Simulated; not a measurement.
# Ba3As4Li4, a composed functional: a self-consistent calculation at fixed positions

Program: an electronic-structure code (development build), plane waves with its own PAW datasets. The cell is disordered. It was generated, and needn't be a real material.

## Input

Lengths are in Å, energies in eV and positions fractional. Keys for the starting density, mixing and convergence are left out.

```yaml
crystal:
  lattice:
    - [7.630683, 0.705889, 0.362649]
    - [0.934676, 5.823563, 0.294805]
    - [0.731881, -0.216332, 6.307243]
  atoms:
    - { symbol: Ba, position: [0.501531, 0.651398, 0.092722] }
    - { symbol: Ba, position: [0.107461, 0.111227, 0.966313] }
    - { symbol: Ba, position: [0.884716, 0.857559, 0.589228] }
    - { symbol: As, position: [0.141821, 0.357974, 0.469961] }
    - { symbol: As, position: [0.56476, 0.621046, 0.602275] }
    - { symbol: As, position: [0.077297, 0.618052, 0.155627] }
    - { symbol: As, position: [0.593452, 0.126582, 0.970891] }
    - { symbol: Li, position: [0.243864, 0.550744, 0.770012] }
    - { symbol: Li, position: [0.285777, 0.920955, 0.507377] }
    - { symbol: Li, position: [0.519159, 0.219649, 0.515746] }
    - { symbol: Li, position: [0.832328, 0.412285, 0.330114] }
kpoints:
  mp_grid: { grid: [3, 3, 3], shift: [0.0, 0.5, 0.5] }
magnetization:
  spin_polarized: false
scf:
  occupations: { method: fermi_dirac }
  lower_state_search: "off"
hamiltonian:
  pseudopotentials: { kind: paw }
  xc: { exchange: r2scan, correlation: pbe }
basis:
  ecutwfc: 500
```

## Result

- Free energy: -38175.5978 eV per cell, -3470.5089 eV per atom (its zero depends on the PAW datasets)
- Energy extrapolated to zero smearing: -38175.5485 eV per cell
- Valence electrons: 102
- k-points at the start of the run: 14
- Spin: not polarised

Electrons near each atom are the smooth valence density's integral over a sphere (radii in Å: Ba 1.40, As 1.40, Li 1.40). The spheres may overlap, only waves up to 11 Å⁻¹ are summed, and the values aren't ionic charges.

| Atom | Electrons |
|---|---|
| Ba 1 | 7.45 |
| Ba 2 | 7.40 |
| Ba 3 | 7.44 |
| As 4 | 14.14 |
| As 5 | 14.15 |
| As 6 | 14.18 |
| As 7 | 13.99 |
| Li 8 | 2.84 |
| Li 9 | 2.73 |
| Li 10 | 2.55 |
| Li 11 | 2.78 |

Long-wave Fourier components of the smooth valence density, as its integral over the cell times exp(-iG·r), in electrons:

| h k l | d, Å | Re | Im |
|---|---|---|---|
| 1 0 0 | 7.338 | -1.24 | -6.15 |
| 0 0 1 | 6.273 | -1.97 | -1.06 |
| 0 1 0 | 5.717 | -14.8 | 3.30 |
| 1 0 1 | 5.181 | -13.7 | -11.5 |
| 1 1 0 | 5.176 | -8.88 | 7.87 |
| 1 0 -1 | 4.441 | 3.59 | 17.1 |
| 0 1 -1 | 4.237 | 13.8 | -12.2 |
| 0 1 1 | 4.213 | 15.9 | 6.07 |
| 1 1 1 | 4.213 | 12.8 | 22.1 |
| 1 -1 0 | 4.048 | -0.59 | 11.3 |
| 1 1 -1 | 3.803 | 0.78 | 8.44 |
| 2 0 0 | 3.669 | 19.8 | -37.4 |
| 1 -1 1 | 3.549 | -24.8 | 5.39 |
| 2 1 0 | 3.509 | -15.7 | 19.9 |

This state isn't known to be the ground state.
